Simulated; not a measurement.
# F3RbSr, PBE: a self-consistent calculation at fixed positions

Program: an electronic-structure code (development build), plane waves with its own PAW datasets. The cell is a known structure type with other elements put in, then strained and with its atoms displaced. It was generated, and needn't be a real material.

## Input

Lengths are in Å, energies in eV and positions fractional. Keys for the starting density, mixing and convergence are left out.

```yaml
crystal:
  lattice:
    - [4.456704, -0.022173, -0.001149]
    - [-0.022173, 4.475347, 0.005179]
    - [-0.001149, 0.005179, 4.53703]
  atoms:
    - { symbol: F, position: [0.012665, 0.503669, 0.499131] }
    - { symbol: F, position: [0.507389, 0.011279, 0.504647] }
    - { symbol: F, position: [0.471614, 0.49243, 0.996539] }
    - { symbol: Rb, position: [0.003227, 0.995131, 0.010703] }
    - { symbol: Sr, position: [0.495694, 0.505977, 0.488089] }
kpoints:
  mp_grid: { grid: [4, 4, 4], shift: [0.0, 0.0, 0.0] }
magnetization:
  spin_polarized: false
scf:
  occupations: { method: fermi_dirac }
  lower_state_search: "off"
hamiltonian:
  pseudopotentials: { kind: paw }
  xc: pbe
basis:
  ecutwfc: 420
```

## Result

- Free energy: -9244.5718 eV per cell, -1848.9144 eV per atom (its zero depends on the PAW datasets)
- Energy extrapolated to zero smearing: -9244.5718 eV per cell
- Valence electrons: 40
- k-points at the start of the run: 36
- Spin: not polarised

Electrons near each atom are the smooth valence density's integral over a sphere (radii in Å: F 0.96, Rb 1.40, Sr 1.40). The spheres may overlap, only waves up to 11 Å⁻¹ are summed, and the values aren't ionic charges.

| Atom | Electrons |
|---|---|
| F 1 | 6.75 |
| F 2 | 6.75 |
| F 3 | 6.74 |
| Rb 4 | 7.45 |
| Sr 5 | 8.43 |

Long-wave Fourier components of the smooth valence density, as its integral over the cell times exp(-iG·r), in electrons:

| h k l | d, Å | Re | Im |
|---|---|---|---|
| 0 0 1 | 4.537 | -7.16 | -0.62 |
| 0 1 0 | 4.475 | -7.15 | -0.18 |
| 1 0 0 | 4.457 | -7.05 | -1.66 |
| 0 1 1 | 3.190 | 3.87 | 0.10 |
| 0 1 -1 | 3.182 | 3.76 | -0.21 |
| 1 0 -1 | 3.180 | 3.89 | -0.55 |
| 1 0 1 | 3.179 | 3.87 | -1.04 |
| 1 -1 0 | 3.174 | 3.74 | 1.03 |
| 1 1 0 | 3.142 | 3.64 | 2.52 |
| 1 -1 -1 | 2.603 | 14.7 | 0.62 |
| 1 -1 1 | 2.598 | 14.7 | -0.45 |
| 1 1 1 | 2.585 | 14.4 | -0.41 |
| 1 1 -1 | 2.582 | 14.5 | 0.64 |
| 0 0 2 | 2.268 | 19.3 | 0.11 |

This state isn't known to be the ground state.
